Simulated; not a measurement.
# O3CoPr, r2SCAN with spin-orbit coupling: a self-consistent calculation at fixed positions

Program: an electronic-structure code (development build), plane waves with its own PAW datasets. The cell is a known structure type with other elements put in, at an estimated volume. It was generated, and needn't be a real material.

## Input

Lengths are in Å, energies in eV and positions fractional. Keys for the starting density, mixing and convergence are left out.

```yaml
crystal:
  lattice:
    - [3.840823, 0.0, 0.0]
    - [0.0, 3.840823, 0.0]
    - [0.0, 0.0, 3.840823]
  atoms:
    - { symbol: O, position: [0.5, 0.5, 0.0] }
    - { symbol: O, position: [0.0, 0.5, 0.5] }
    - { symbol: O, position: [0.5, 0.0, 0.5] }
    - { symbol: Co, position: [0.5, 0.5, 0.5], spin: 3, spin_axis: [1.0, 0.0, 0.0] }
    - { symbol: Pr, position: [0.0, 0.0, 0.0], spin: 2, spin_axis: [1.0, 0.0, 0.0] }
kpoints:
  mp_grid: { grid: [5, 5, 5], shift: [0.5, 0.5, 0.5] }
magnetization:
  noncollinear: true
  spin_orbit: true
scf:
  occupations: { method: fermi_dirac, width: 0.0136 }
hamiltonian:
  pseudopotentials: { kind: paw_fr }
  xc: r2scan
basis:
  ecutwfc: 500
```

## Result

- Free energy: -13773.2854 eV per cell, -2754.6571 eV per atom (its zero depends on the PAW datasets)
- Energy extrapolated to zero smearing: -13773.2805 eV per cell
- Valence electrons: 48
- k-points at the start of the run: 18
- Spin: spinor wavefunctions
- Total spin moment of the cell: about (3.8, 0.0, 0.0) μB

Electrons near each atom are the smooth valence density's integral over a sphere (radii in Å: O 0.95, Co 1.39, Pr 1.40). The spheres may overlap, only waves up to 11 Å⁻¹ are summed, and the values aren't ionic charges. The spin moments are the program's own, under a smooth weight round each atom that overlaps its neighbours', so an atom can show some of a neighbour's spin and they needn't add up to the total.

| Atom | Electrons | Spin moment (x, y, z), μB |
|---|---|---|
| O 1 | 5.73 | 0.17, 0.00, 0.00 |
| O 2 | 5.73 | 0.16, 0.00, 0.00 |
| O 3 | 5.73 | 0.17, 0.00, 0.00 |
| Co 4 | 17.76 | 1.64, 0.00, 0.00 |
| Pr 5 | 10.17 | 1.88, 0.00, 0.00 |

Long-wave Fourier components of the smooth valence density, as its integral over the cell times exp(-iG·r), in electrons:

| h k l | d, Å | Re | Im |
|---|---|---|---|
| 0 0 1 | 3.841 | -11.4 | 0.00 |
| 0 1 0 | 3.841 | -11.4 | 0.00 |
| 1 0 0 | 3.841 | -11.4 | 0.00 |
| 0 1 1 | 2.716 | 12.4 | 0.00 |
| 0 1 -1 | 2.716 | 12.4 | 0.00 |
| 1 0 1 | 2.716 | 12.4 | 0.00 |
| 1 0 -1 | 2.716 | 12.4 | 0.00 |
| 1 1 0 | 2.716 | 12.4 | 0.00 |
| 1 -1 0 | 2.716 | 12.4 | 0.00 |
| 1 1 1 | 2.217 | 3.29 | 0.00 |
| 1 1 -1 | 2.217 | 3.29 | 0.00 |
| 1 -1 1 | 2.217 | 3.29 | 0.00 |
| 1 -1 -1 | 2.217 | 3.29 | 0.00 |
| 0 0 2 | 1.920 | 19.8 | 0.00 |

A later search on this cell and these settings reached a state 68 meV per atom lower, so the state above isn't the ground state. An open f shell has many self-consistent states, and a run often ends in a higher one.
